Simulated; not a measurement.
# Ni3Sn3Tb3, a composed functional: a self-consistent calculation at fixed positions

Program: an electronic-structure code (development build), plane waves with its own PAW datasets. The cell is a known structure type with other elements put in, at an estimated volume. It was generated, and needn't be a real material.

## Input

Lengths are in Å, energies in eV and positions fractional. Keys for the starting density, mixing and convergence are left out.

```yaml
crystal:
  lattice:
    - [7.374172, 0.0, 0.0]
    - [-3.687086, 6.386225, 0.0]
    - [0.0, 0.0, 4.248534]
  atoms:
    - { symbol: Ni, position: [0.0, 0.0, 0.5] }
    - { symbol: Sn, position: [0.2458, 0.0, 0.0] }
    - { symbol: Sn, position: [0.7542, 0.7542, 0.0] }
    - { symbol: Sn, position: [0.0, 0.2458, 0.0] }
    - { symbol: Ni, position: [0.3333, 0.6667, 0.0] }
    - { symbol: Ni, position: [0.6667, 0.3333, 0.0] }
    - { symbol: Tb, position: [0.5489, 0.0, 0.5] }
    - { symbol: Tb, position: [0.4511, 0.4511, 0.5] }
    - { symbol: Tb, position: [0.0, 0.5489, 0.5] }
kpoints:
  mp_grid: { grid: [3, 3, 4], shift: [0.0, 0.0, 0.5] }
magnetization:
  spin_polarized: false
scf:
  occupations: { method: fermi_dirac, width: 0.0124 }
  lower_state_search: "off"
hamiltonian:
  pseudopotentials: { kind: paw }
  xc: { exchange: rpw86, correlation: pbe }
basis:
  ecutwfc: 420
```

## Result

- Free energy: -65834.9150 eV per cell, -7314.9906 eV per atom (its zero depends on the PAW datasets)
- Energy extrapolated to zero smearing: -65834.9085 eV per cell
- Valence electrons: 153
- k-points at the start of the run: 8
- Spin: not polarised

Electrons near each atom are the smooth valence density's integral over a sphere (radii in Å: Ni 1.38, Sn 1.40, Tb 1.40). The spheres may overlap, only waves up to 11 Å⁻¹ are summed, and the values aren't ionic charges.

| Atom | Electrons |
|---|---|
| Ni 1 | 17.48 |
| Sn 2 | 12.30 |
| Sn 3 | 12.30 |
| Sn 4 | 12.30 |
| Ni 5 | 17.50 |
| Ni 6 | 17.50 |
| Tb 7 | 16.87 |
| Tb 8 | 16.87 |
| Tb 9 | 16.87 |

Long-wave Fourier components of the smooth valence density, as the integral over the cell of the density times exp(-iG·r), in electrons:

| h k l | d, Å | Re | Im |
|---|---|---|---|
| 1 0 0 | 6.386 | -2.26 | 0.00 |
| 0 1 0 | 6.386 | -2.26 | 0.00 |
| 1 -1 0 | 6.386 | -2.28 | 0.00 |
| 0 0 1 | 4.248 | 3.60 | 0.00 |
| 1 1 0 | 3.687 | 21.1 | -2.89 |
| 2 -1 0 | 3.687 | 21.1 | 2.89 |
| 1 -2 0 | 3.687 | 21.1 | -2.89 |
| 1 0 1 | 3.537 | -7.80 | 0.00 |
| 1 0 -1 | 3.537 | -7.80 | 0.00 |
| 0 1 1 | 3.537 | -7.80 | 0.00 |
| 0 1 -1 | 3.537 | -7.80 | 0.00 |
| 1 -1 1 | 3.537 | -7.82 | 0.00 |
| 1 -1 -1 | 3.537 | -7.82 | 0.00 |
| 2 0 0 | 3.193 | 23.5 | 0.00 |

A later search on this cell and these settings reached a state 55 meV per atom lower, so the state above isn't the ground state. Spin polarisation was switched off, and a magnetic state may lie much lower.
